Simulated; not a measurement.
# Ba4H4Si4Ga4Bi, r2SCAN: a self-consistent calculation at fixed positions

Program: an electronic-structure code (development build), plane waves with its own PAW datasets. The cell is a crystal's, with a point defect. It was generated, and needn't be a real material.

## Input

Lengths are in Å, energies in eV and positions fractional. Keys for the starting density, mixing and convergence are left out.

```yaml
crystal:
  lattice:
    - [6.509228, 3.767867, 0.063654]
    - [-4.337928, 7.533037, 0.021042]
    - [0.03255, 0.033678, 5.315157]
  atoms:
    - { symbol: Ba, position: [0.003547, 0.998176, 0.018615] }
    - { symbol: Ba, position: [0.976953, 0.477718, 0.006995] }
    - { symbol: Ba, position: [0.465688, 0.25431, 0.963055] }
    - { symbol: Ba, position: [0.50288, 0.751875, 0.993519] }
    - { symbol: H, position: [0.29447, 0.52202, 0.928845] }
    - { symbol: H, position: [0.340118, 0.01343, 0.909874] }
    - { symbol: H, position: [0.840884, 0.252307, 0.870349] }
    - { symbol: H, position: [0.830633, 0.753181, 0.899003] }
    - { symbol: Si, position: [0.146016, 0.229345, 0.443847] }
    - { symbol: Si, position: [0.156495, 0.763844, 0.445975] }
    - { symbol: Si, position: [0.644078, 0.003184, 0.465381] }
    - { symbol: Si, position: [0.676125, 0.4937, 0.438388] }
    - { symbol: Ga, position: [0.363099, 0.487347, 0.564869] }
    - { symbol: Ga, position: [0.35548, 0.984805, 0.539573] }
    - { symbol: Ga, position: [0.850426, 0.271005, 0.563484] }
    - { symbol: Ga, position: [0.839467, 0.749246, 0.560735] }
    - { symbol: Bi, position: [0.352003, 0.685754, 0.571579] }
kpoints:
  mp_grid: { grid: [3, 2, 4], shift: [0.5, 0.0, 0.5] }
magnetization:
  spin_polarized: false
scf:
  occupations: { method: fermi_dirac, width: 0.0118 }
  lower_state_search: "off"
hamiltonian:
  pseudopotentials: { kind: paw }
  xc: r2scan
basis:
  ecutwfc: 500
```

## Result

- Free energy: -54029.1124 eV per cell, -3178.1831 eV per atom (its zero depends on the PAW datasets)
- Energy extrapolated to zero smearing: -54029.1123 eV per cell
- Valence electrons: 127
- k-points at the start of the run: 12
- Spin: not polarised

Electrons near each atom are the smooth valence density's integral over a sphere (radii in Å: Ba 1.40, H 0.66, Si 1.40, Ga 1.40, Bi 1.40). The spheres may overlap, only waves up to 11 Å⁻¹ are summed, and the values aren't ionic charges.

| Atom | Electrons |
|---|---|
| Ba 1 | 7.39 |
| Ba 2 | 7.42 |
| Ba 3 | 7.39 |
| Ba 4 | 7.60 |
| H 5 | 0.68 |
| H 6 | 0.67 |
| H 7 | 0.71 |
| H 8 | 0.67 |
| Si 9 | 3.20 |
| Si 10 | 5.35 |
| Si 11 | 3.27 |
| Si 12 | 3.31 |
| Ga 13 | 14.29 |
| Ga 14 | 12.35 |
| Ga 15 | 12.31 |
| Ga 16 | 12.08 |
| Bi 17 | 15.18 |

Long-wave Fourier components of the smooth valence density, as its integral over the cell times exp(-iG·r), in electrons:

| h k l | d, Å | Re | Im |
|---|---|---|---|
| 0 1 0 | 8.693 | -6.33 | 11.7 |
| 1 0 0 | 7.520 | -9.16 | -9.85 |
| 1 1 0 | 5.694 | 9.70 | -8.21 |
| 1 -1 0 | 5.681 | -5.12 | 9.06 |
| 0 0 1 | 5.314 | -33.8 | 20.3 |
| 0 1 1 | 4.544 | 0.97 | -14.0 |
| 0 1 -1 | 4.525 | 6.98 | -5.48 |
| 1 0 1 | 4.375 | 9.73 | 1.07 |
| 0 2 0 | 4.346 | -7.53 | 0.42 |
| 1 0 -1 | 4.306 | 5.22 | 11.0 |
| 1 1 1 | 3.916 | -9.72 | 7.40 |
| 1 -1 1 | 3.900 | 2.04 | -7.63 |
| 1 -1 -1 | 3.863 | 10.4 | -4.21 |
| 1 1 -1 | 3.854 | -8.12 | -0.70 |

This state isn't known to be the ground state.
